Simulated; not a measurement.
# Ca4H8, r2SCAN: a self-consistent calculation at fixed positions

Program: an electronic-structure code (development build), plane waves with its own PAW datasets. The cell matches entry 4103660 of the Crystallography Open Database, at 1.013 times its volume per atom.

## Input

Lengths are in Å, energies in eV and positions fractional. Keys for the starting density, mixing and convergence are left out.

```yaml
crystal:
  lattice:
    - [5.99575114, 0.0, 0.0]
    - [0.0, 3.61798023, 0.0]
    - [0.0, 0.0, 6.86353608]
  atoms:
    - { symbol: Ca, position: [0.26043, 0.25, 0.39014] }
    - { symbol: Ca, position: [0.23957, 0.75, 0.89014] }
    - { symbol: Ca, position: [0.76043, 0.25, 0.10986] }
    - { symbol: Ca, position: [0.73957, 0.75, 0.60986] }
    - { symbol: H, position: [0.138, 0.25, 0.072] }
    - { symbol: H, position: [0.362, 0.75, 0.572] }
    - { symbol: H, position: [0.638, 0.25, 0.428] }
    - { symbol: H, position: [0.862, 0.75, 0.928] }
    - { symbol: H, position: [0.029, 0.25, 0.672] }
    - { symbol: H, position: [0.471, 0.75, 0.172] }
    - { symbol: H, position: [0.529, 0.25, 0.828] }
    - { symbol: H, position: [0.971, 0.75, 0.328] }
kpoints:
  mp_grid: { grid: [3, 5, 3], shift: [0.5, 0.0, 0.5] }
magnetization:
  spin_polarized: false
scf:
  occupations: { method: fermi_dirac, width: 0.022 }
  lower_state_search: "off"
hamiltonian:
  pseudopotentials: { kind: paw }
  xc: r2scan
basis:
  ecutwfc: 500
```

## Result

- Free energy: -7422.2703 eV per cell, -618.5225 eV per atom (its zero depends on the PAW datasets)
- Energy extrapolated to zero smearing: -7422.2703 eV per cell
- Valence electrons: 48
- k-points at the start of the run: 12
- Spin: not polarised

Electrons near each atom are the smooth valence density's integral over a sphere (radii in Å: Ca 1.40, H 0.66). The spheres may overlap, only waves up to 11 Å⁻¹ are summed, and the values aren't ionic charges.

| Atom | Electrons |
|---|---|
| Ca 1 | 8.42 |
| Ca 2 | 8.42 |
| Ca 3 | 8.42 |
| Ca 4 | 8.42 |
| H 5 | 0.69 |
| H 6 | 0.69 |
| H 7 | 0.69 |
| H 8 | 0.69 |
| H 9 | 0.64 |
| H 10 | 0.64 |
| H 11 | 0.64 |
| H 12 | 0.64 |

Long-wave Fourier components of the smooth valence density, as its integral over the cell times exp(-iG·r), in electrons:

| h k l | d, Å | Re | Im |
|---|---|---|---|
| 1 0 1 | 4.516 | 2.01 | 0.00 |
| 1 0 -1 | 4.516 | 2.01 | 0.00 |
| 0 0 2 | 3.432 | 5.08 | 0.00 |
| 0 1 1 | 3.200 | -13.6 | 0.00 |
| 0 1 -1 | 3.200 | 13.6 | 0.00 |
| 2 0 0 | 2.998 | -19.8 | 0.00 |
| 1 0 2 | 2.978 | 19.4 | 0.00 |
| 1 0 -2 | 2.978 | -19.4 | 0.00 |
| 1 1 1 | 2.824 | 14.5 | 0.00 |
| 1 1 -1 | 2.824 | 14.5 | 0.00 |
| 1 -1 1 | 2.824 | -14.5 | 0.00 |
| 1 -1 -1 | 2.824 | -14.5 | 0.00 |
| 2 0 1 | 2.747 | 1.29 | 0.00 |
| 2 0 -1 | 2.747 | -1.29 | 0.00 |

This state isn't known to be the ground state.
